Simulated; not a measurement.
# OsZnBa2O6, PBEsol +U: a self-consistent calculation at fixed positions

Program: an electronic-structure code (development build), plane waves with its own PAW datasets. The cell is a known structure type with other elements put in, at an estimated volume. It was generated, and needn't be a real material.

## Input

Lengths are in Å, energies in eV and positions fractional. Keys for the starting density, mixing and convergence are left out.

```yaml
crystal:
  lattice:
    - [0.0, 4.06223702, 4.06223702]
    - [4.06223702, 0.0, 4.06223702]
    - [4.06223702, 4.06223702, 0.0]
  atoms:
    - { symbol: Os, position: [0.0, 0.0, 0.0], spin: 2.0 }
    - { symbol: Zn, position: [0.5, 0.5, 0.5] }
    - { symbol: Ba, position: [0.25, 0.25, 0.25] }
    - { symbol: Ba, position: [0.75, 0.75, 0.75] }
    - { symbol: O, position: [0.760939969, 0.239060031, 0.239060031] }
    - { symbol: O, position: [0.239060031, 0.760939969, 0.760939969] }
    - { symbol: O, position: [0.239060031, 0.760939969, 0.239060031] }
    - { symbol: O, position: [0.760939969, 0.239060031, 0.760939969] }
    - { symbol: O, position: [0.239060031, 0.239060031, 0.760939969] }
    - { symbol: O, position: [0.760939969, 0.760939969, 0.239060031] }
kpoints:
  mp_grid: { grid: [4, 4, 4], shift: [0.0, 0.0, 0.0] }
magnetization:
  spin_polarized: true
scf:
  occupations: { method: fermi_dirac }
hamiltonian:
  pseudopotentials: { kind: paw }
  xc: pbesol
  hubbard:
    sites: [{ species: Os, l: d, u_eff: 2.9 }]
    projectors: all-electron-ortho-atomic
basis:
  ecutwfc: 420
```

## Result

- Free energy: -29623.9023 eV per cell, -2962.3902 eV per atom (its zero depends on the PAW datasets)
- Energy extrapolated to zero smearing: -29623.8396 eV per cell
- Valence electrons: 84
- k-points at the start of the run: 8
- Spin: collinear
- Total spin moment of the cell: about 2.0 μB

Electrons near each atom are the smooth valence density's integral over a sphere (radii in Å: Os 1.40, Zn 1.40, Ba 1.40, O 0.95). The spheres may overlap, only waves up to 11 Å⁻¹ are summed, and the values aren't ionic charges. The spin moments are the program's own, from other spheres that don't overlap.

| Atom | Electrons | Spin moment, μB |
|---|---|---|
| Os 1 | 15.68 | 0.92 |
| Zn 2 | 11.42 | 0.01 |
| Ba 3 | 7.41 | 0.01 |
| Ba 4 | 7.41 | 0.01 |
| O 5 | 5.67 | 0.07 |
| O 6 | 5.67 | 0.07 |
| O 7 | 5.67 | 0.07 |
| O 8 | 5.67 | 0.07 |
| O 9 | 5.67 | 0.07 |
| O 10 | 5.67 | 0.07 |

Eigenvalues of the Hubbard occupation matrices (spin up; spin down):

- Os 1 5d: 0.48 0.48 0.87 0.87 0.87; 0.44 0.44 0.44 0.45 0.45

Long-wave Fourier components of the smooth valence density, as its integral over the cell times exp(-iG·r), in electrons:

| h k l | d, Å | Re | Im |
|---|---|---|---|
| 0 0 1 | 4.691 | 4.32 | 0.00 |
| 0 1 0 | 4.691 | 4.32 | 0.00 |
| 1 0 0 | 4.691 | 4.32 | 0.00 |
| 1 1 1 | 4.691 | 4.32 | 0.00 |
| 0 1 1 | 4.062 | 20.5 | 0.00 |
| 1 0 1 | 4.062 | 20.5 | 0.00 |
| 1 1 0 | 4.062 | 20.5 | 0.00 |
| 1 2 1 | 2.872 | 14.3 | 0.00 |
| 2 1 1 | 2.872 | 14.3 | 0.00 |
| 0 1 -1 | 2.872 | 14.3 | 0.00 |
| 1 0 -1 | 2.872 | 14.3 | 0.00 |
| 1 1 2 | 2.872 | 14.3 | 0.00 |
| 1 -1 0 | 2.872 | 14.3 | 0.00 |
| 0 1 2 | 2.450 | -0.99 | 0.00 |

This state isn't known to be the ground state.
